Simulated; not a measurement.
# CH4, r2SCAN: a self-consistent calculation at fixed positions

Program: an electronic-structure code (development build), plane waves with its own PAW datasets. The system is an isolated atom, molecule or cluster in a periodic box.

## Input

Lengths are in Å, energies in eV and positions fractional. Keys for the starting density, mixing and convergence are left out.

```yaml
crystal:
  lattice:
    - [11.427342, 0.0, 0.0]
    - [0.0, 11.361361, 0.0]
    - [0.0, 0.0, 11.394477]
  atoms:
    - { symbol: C, position: [0.493109029, 0.524036904, 0.493413308] }
    - { symbol: H, position: [0.571441396, 0.52519827, 0.459587552] }
    - { symbol: H, position: [0.467521213, 0.431047464, 0.519614844] }
    - { symbol: H, position: [0.428558604, 0.547092915, 0.429794698] }
    - { symbol: H, position: [0.494543524, 0.568952536, 0.570205302] }
kpoints:
  mp_grid: { grid: [1, 1, 1], shift: [0.0, 0.0, 0.0] }
magnetization:
  spin_polarized: false
scf:
  occupations: { method: fermi_dirac }
  lower_state_search: "off"
hamiltonian:
  pseudopotentials: { kind: paw }
  xc: r2scan
basis:
  ecutwfc: 500
```

## Result

- Free energy: -316.2158 eV per cell, -63.2432 eV per atom (its zero depends on the PAW datasets)
- Energy extrapolated to zero smearing: -316.2158 eV per cell
- Valence electrons: 8
- k-points at the start of the run: 1
- Spin: not polarised

Electrons near each atom are the smooth valence density's integral over a sphere (radii in Å: C 1.06, H 0.66). The spheres may overlap, only waves up to 11 Å⁻¹ are summed, and the values aren't ionic charges.

| Atom | Electrons |
|---|---|
| C 1 | 4.80 |
| H 2 | 1.04 |
| H 3 | 0.82 |
| H 4 | 0.90 |
| H 5 | 0.98 |

Long-wave Fourier components of the smooth valence density, as its integral over the cell times exp(-iG·r), in electrons:

| h k l | d, Å | Re | Im |
|---|---|---|---|
| 1 0 0 | 11.427 | -7.53 | -0.40 |
| 0 0 1 | 11.395 | -7.53 | -0.28 |
| 0 1 0 | 11.361 | -7.46 | 1.01 |
| 1 0 1 | 8.069 | 7.06 | 0.58 |
| 1 0 -1 | 8.069 | 7.13 | 0.14 |
| 1 1 0 | 8.057 | 7.05 | -0.60 |
| 1 -1 0 | 8.057 | 7.01 | 1.30 |
| 0 1 1 | 8.045 | 7.08 | -0.63 |
| 0 1 -1 | 8.045 | 6.97 | -1.22 |
| 1 1 1 | 6.579 | -6.65 | 0.28 |
| 1 1 -1 | 6.579 | -6.62 | 0.82 |
| 1 -1 1 | 6.579 | -6.53 | -1.38 |
| 1 -1 -1 | 6.579 | -6.68 | -0.98 |
| 2 0 0 | 5.714 | 6.30 | 0.71 |

This state isn't known to be the ground state.
